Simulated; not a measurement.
# Sr2ZnN2, PBE: a self-consistent calculation at fixed positions

Program: an electronic-structure code (development build), plane waves with its own PAW datasets. The cell is strained, with displaced atoms. It was generated, and needn't be a real material.

## Input

Lengths are in Å, energies in eV and positions fractional. Keys for the starting density, mixing and convergence are left out.

```yaml
crystal:
  lattice:
    - [-0.074121, 3.912311, 0.07645]
    - [3.885151, -0.074121, 0.035143]
    - [1.846583, 1.790895, -6.352326]
  atoms:
    - { symbol: Sr, position: [0.341541, 0.349847, 0.314446] }
    - { symbol: Sr, position: [0.668687, 0.663394, 0.676677] }
    - { symbol: Zn, position: [0.00534, 0.995913, 0.990323] }
    - { symbol: "N", position: [0.14613, 0.158137, 0.699454] }
    - { symbol: "N", position: [0.854776, 0.872688, 0.28611] }
kpoints:
  mp_grid: { grid: [5, 5, 3], shift: [0.0, 0.5, 0.5] }
magnetization:
  spin_polarized: false
scf:
  occupations: { method: fermi_dirac }
  lower_state_search: "off"
hamiltonian:
  pseudopotentials: { kind: paw }
  xc: pbe
basis:
  ecutwfc: 420
```

## Result

- Free energy: -11178.1961 eV per cell, -2235.6392 eV per atom (its zero depends on the PAW datasets)
- Energy extrapolated to zero smearing: -11178.1954 eV per cell
- Valence electrons: 42
- k-points at the start of the run: 38
- Spin: not polarised

Electrons near each atom are the smooth valence density's integral over a sphere (radii in Å: Sr 1.40, Zn 1.40, N 1.02). The spheres may overlap, only waves up to 11 Å⁻¹ are summed, and the values aren't ionic charges.

| Atom | Electrons |
|---|---|
| Sr 1 | 8.11 |
| Sr 2 | 8.11 |
| Zn 3 | 11.81 |
| N 4 | 4.74 |
| N 5 | 4.72 |

Long-wave Fourier components of the smooth valence density, as the integral over the cell of the density times exp(-iG·r), in electrons:

| h k l | d, Å | Re | Im |
|---|---|---|---|
| 0 0 1 | 6.404 | 1.42 | 0.34 |
| 1 0 0 | 3.780 | 8.38 | -0.14 |
| 0 1 0 | 3.736 | 8.03 | 0.01 |
| 1 0 1 | 3.697 | 7.75 | 0.50 |
| 0 1 1 | 3.696 | 8.00 | 0.65 |
| 0 0 2 | 3.202 | -4.50 | 0.09 |
| 1 0 -1 | 2.942 | 10.9 | -1.02 |
| 0 1 -1 | 2.900 | 10.9 | -0.02 |
| 0 1 2 | 2.845 | 10.5 | 1.36 |
| 1 0 2 | 2.827 | 10.5 | 0.38 |
| 1 -1 0 | 2.809 | 23.1 | 0.22 |
| 1 1 1 | 2.703 | 22.2 | -0.29 |
| 1 -1 -1 | 2.586 | 2.33 | -0.94 |
| 1 -1 1 | 2.558 | 3.21 | -0.30 |

This state isn't known to be the ground state.
